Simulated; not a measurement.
# CrN2C2S2, PBEsol with spin-orbit coupling: a self-consistent calculation at fixed positions

Program: an electronic-structure code (development build), plane waves with its own PAW datasets. The cell is a known structure type with other elements put in, at an estimated volume. It was generated, and needn't be a real material.

## Input

Lengths are in Å, energies in eV and positions fractional. Keys for the starting density, mixing and convergence are left out.

```yaml
crystal:
  lattice:
    - [0.0, 3.84429985, 0.0]
    - [5.36532562, -1.92214943, 0.0]
    - [1.62950031, 0.0, -5.9369205]
  atoms:
    - { symbol: Cr, position: [0.0, 0.0, 0.0], spin: 3, spin_axis: [0.26468, 0.0, -0.96434] }
    - { symbol: "N", position: [0.8555, 0.711, 0.8277] }
    - { symbol: "N", position: [0.1445, 0.289, 0.1723] }
    - { symbol: C, position: [0.7535, 0.507, 0.7722] }
    - { symbol: C, position: [0.2465, 0.493, 0.2278] }
    - { symbol: S, position: [0.6257, 0.2514, 0.7279] }
    - { symbol: S, position: [0.3743, 0.7486, 0.2721] }
kpoints:
  mp_grid: { grid: [5, 4, 3], shift: [0.5, 0.5, 0.0] }
magnetization:
  noncollinear: true
  spin_orbit: true
scf:
  occupations: { method: fermi_dirac, width: 0.0122 }
hamiltonian:
  pseudopotentials: { kind: paw_fr }
  xc: pbesol
total_charge: -1
basis:
  ecutwfc: 420
```

## Result

- Free energy: -6361.1632 eV per cell, -908.7376 eV per atom (its zero depends on the PAW datasets)
- Energy extrapolated to zero smearing: -6361.1626 eV per cell
- Valence electrons: 45
- k-points at the start of the run: 30
- Spin: spinor wavefunctions
- Total spin moment of the cell: about (-3.0, -1.0, -3.5) μB

Electrons near each atom are the smooth valence density's integral over a sphere (radii in Å: Cr 1.40, N 1.02, C 1.06, S 1.32). The spheres may overlap, only waves up to 11 Å⁻¹ are summed, and the values aren't ionic charges. The spin moments are the program's own, under a smooth weight round each atom that overlaps its neighbours', so an atom can show some of a neighbour's spin and they needn't add up to the total.

| Atom | Electrons | Spin moment (x, y, z), μB |
|---|---|---|
| Cr 1 | 13.28 | -2.21, -0.76, -2.54 |
| N 2 | 5.25 | -0.11, -0.04, -0.13 |
| N 3 | 5.25 | -0.11, -0.04, -0.13 |
| C 4 | 5.01 | -0.08, -0.03, -0.09 |
| C 5 | 5.01 | -0.08, -0.03, -0.09 |
| S 6 | 6.12 | -0.07, -0.02, -0.08 |
| S 7 | 6.12 | -0.07, -0.02, -0.08 |

Long-wave Fourier components of the smooth valence density, as its integral over the cell times exp(-iG·r), in electrons:

| h k l | d, Å | Re | Im |
|---|---|---|---|
| 0 0 1 | 5.937 | 16.3 | 0.00 |
| 0 1 0 | 5.174 | 3.25 | 0.00 |
| 0 1 1 | 4.541 | 10.4 | 0.00 |
| 1 -1 0 | 3.604 | 10.6 | 0.00 |
| 1 0 0 | 3.604 | 10.6 | 0.00 |
| 0 1 -1 | 3.472 | 8.99 | 0.00 |
| 1 -1 -1 | 3.215 | -1.39 | 0.00 |
| 1 0 1 | 3.215 | -1.39 | 0.00 |
| 0 0 2 | 2.969 | -3.54 | 0.00 |
| 1 -1 1 | 2.962 | 24.4 | 0.00 |
| 1 0 -1 | 2.962 | 24.4 | 0.00 |
| 0 1 2 | 2.931 | 7.72 | 0.00 |
| 0 2 1 | 2.641 | 9.94 | 0.00 |
| 0 2 0 | 2.587 | 2.97 | 0.00 |

This state isn't known to be the ground state.
